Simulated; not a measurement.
# Fe, a composed functional: a self-consistent calculation at fixed positions

Program: an electronic-structure code (development build), plane waves with its own PAW datasets. The cell is a known structure type with other elements put in, at an estimated volume. It was generated, and needn't be a real material.

## Input

Lengths are in Å, energies in eV and positions fractional. Keys for the starting density, mixing and convergence are left out.

```yaml
crystal:
  lattice:
    - [0.0, 1.844526, 1.844526]
    - [1.844526, 0.0, 1.844526]
    - [1.844526, 1.844526, 0.0]
  atoms:
    - { symbol: Fe, position: [0.0, 0.0, 0.0], spin: 4.0 }
kpoints:
  mp_grid: { grid: [5, 5, 5], shift: [0, 0, 0] }
magnetization:
  spin_polarized: true
scf:
  occupations: { method: fermi_dirac }
hamiltonian:
  pseudopotentials: { kind: paw }
  xc: { exchange: pbe, correlation: pbe, exx: { coeff: 0.264 } }
basis:
  ecutwfc: 420
```

## Result

The hybrid ran on the mesh above. Its free energy and density were then corrected to a 8×8×8 mesh, by adding the change that a PBE run showed between the two meshes.

- Free energy: -4479.2481 eV per cell, -4479.2481 eV per atom (its zero depends on the PAW datasets)
- Valence electrons: 16
- k-points at the start of the run: 10
- Spin: collinear
- Total spin moment of the cell: about 2.9 μB

Electrons near each atom are the smooth valence density's integral over a sphere (radii in Å: Fe 1.40). The spheres may overlap, only waves up to 11 Å⁻¹ are summed, and the values aren't ionic charges. The spin moments are the program's own, from other spheres that don't overlap.

| Atom | Electrons | Spin moment, μB |
|---|---|---|
| Fe 1 | 15.73 | 3.22 |

Long-wave Fourier components of the smooth valence density, as its integral over the cell times exp(-iG·r), in electrons:

| h k l | d, Å | Re | Im |
|---|---|---|---|
| 0 1 0 | 2.130 | 8.84 | 0.00 |
| 1 0 0 | 2.130 | 8.84 | 0.00 |
| 1 1 1 | 2.130 | 8.84 | 0.00 |
| 0 0 1 | 2.130 | 8.84 | 0.00 |
| 0 1 1 | 1.845 | 7.66 | 0.00 |
| 1 0 1 | 1.845 | 7.66 | 0.00 |
| 1 1 0 | 1.845 | 7.66 | 0.00 |
| 1 1 2 | 1.304 | 4.75 | 0.00 |
| 1 2 1 | 1.304 | 4.75 | 0.00 |
| 1 -1 0 | 1.304 | 4.75 | 0.00 |
| 2 1 1 | 1.304 | 4.75 | 0.00 |
| 0 1 -1 | 1.304 | 4.75 | 0.00 |
| 1 0 -1 | 1.304 | 4.75 | 0.00 |
| 0 1 2 | 1.112 | 3.32 | 0.00 |

This state isn't known to be the ground state.
